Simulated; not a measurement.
# N2Ti2I2, PBE: a self-consistent calculation at fixed positions

Program: an electronic-structure code (development build), plane waves with its own PAW datasets. The cell is strained, with displaced atoms. It was generated, and needn't be a real material.

## Input

Lengths are in Å, energies in eV and positions fractional. Keys for the starting density, mixing and convergence are left out.

```yaml
crystal:
  lattice:
    - [3.867991, 0.040766, -0.019006]
    - [0.036359, 3.565646, -0.021818]
    - [-0.043187, -0.055585, 9.042666]
  atoms:
    - { symbol: "N", position: [0.999238, 0.962214, 0.966724] }
    - { symbol: "N", position: [0.521097, 0.500148, 0.038886] }
    - { symbol: Ti, position: [0.986218, 0.509378, 0.075387] }
    - { symbol: Ti, position: [0.49534, 0.048177, 0.910913] }
    - { symbol: I, position: [0.961322, 0.994114, 0.30988] }
    - { symbol: I, position: [0.457982, 0.445986, 0.67533] }
kpoints:
  mp_grid: { grid: [5, 5, 2], shift: [0.0, 0.5, 0.5] }
magnetization:
  spin_polarized: false
scf:
  occupations: { method: fermi_dirac }
  lower_state_search: "off"
hamiltonian:
  pseudopotentials: { kind: paw }
  xc: pbe
basis:
  ecutwfc: 420
```

## Result

- Free energy: -20799.5061 eV per cell, -3466.5843 eV per atom (its zero depends on the PAW datasets)
- Energy extrapolated to zero smearing: -20799.5049 eV per cell
- Valence electrons: 68
- k-points at the start of the run: 25
- Spin: not polarised

Electrons near each atom are the smooth valence density's integral over a sphere (radii in Å: N 1.02, Ti 1.40, I 1.40). The spheres may overlap, only waves up to 11 Å⁻¹ are summed, and the values aren't ionic charges.

| Atom | Electrons |
|---|---|
| N 1 | 5.00 |
| N 2 | 5.00 |
| Ti 3 | 11.79 |
| Ti 4 | 11.41 |
| I 5 | 15.16 |
| I 6 | 15.17 |

Long-wave Fourier components of the smooth valence density, as its integral over the cell times exp(-iG·r), in electrons:

| h k l | d, Å | Re | Im |
|---|---|---|---|
| 0 0 1 | 9.042 | 15.7 | 0.03 |
| 0 0 2 | 4.521 | -0.39 | -1.08 |
| 1 0 0 | 3.867 | 0.10 | 0.83 |
| 1 0 -1 | 3.568 | -4.53 | 27.9 |
| 0 1 0 | 3.565 | 0.20 | -4.48 |
| 1 0 1 | 3.543 | 7.14 | -25.2 |
| 0 1 -1 | 3.330 | -5.01 | 11.2 |
| 0 1 1 | 3.303 | 4.85 | -9.53 |
| 0 0 3 | 3.014 | 25.0 | 2.43 |
| 1 0 -2 | 2.953 | 2.61 | -4.61 |
| 1 0 2 | 2.925 | -2.92 | 5.54 |
| 0 1 -2 | 2.816 | -1.82 | -26.4 |
| 0 1 2 | 2.783 | -3.66 | 29.4 |
| 1 1 0 | 2.648 | 9.42 | 9.55 |

This state isn't known to be the ground state.
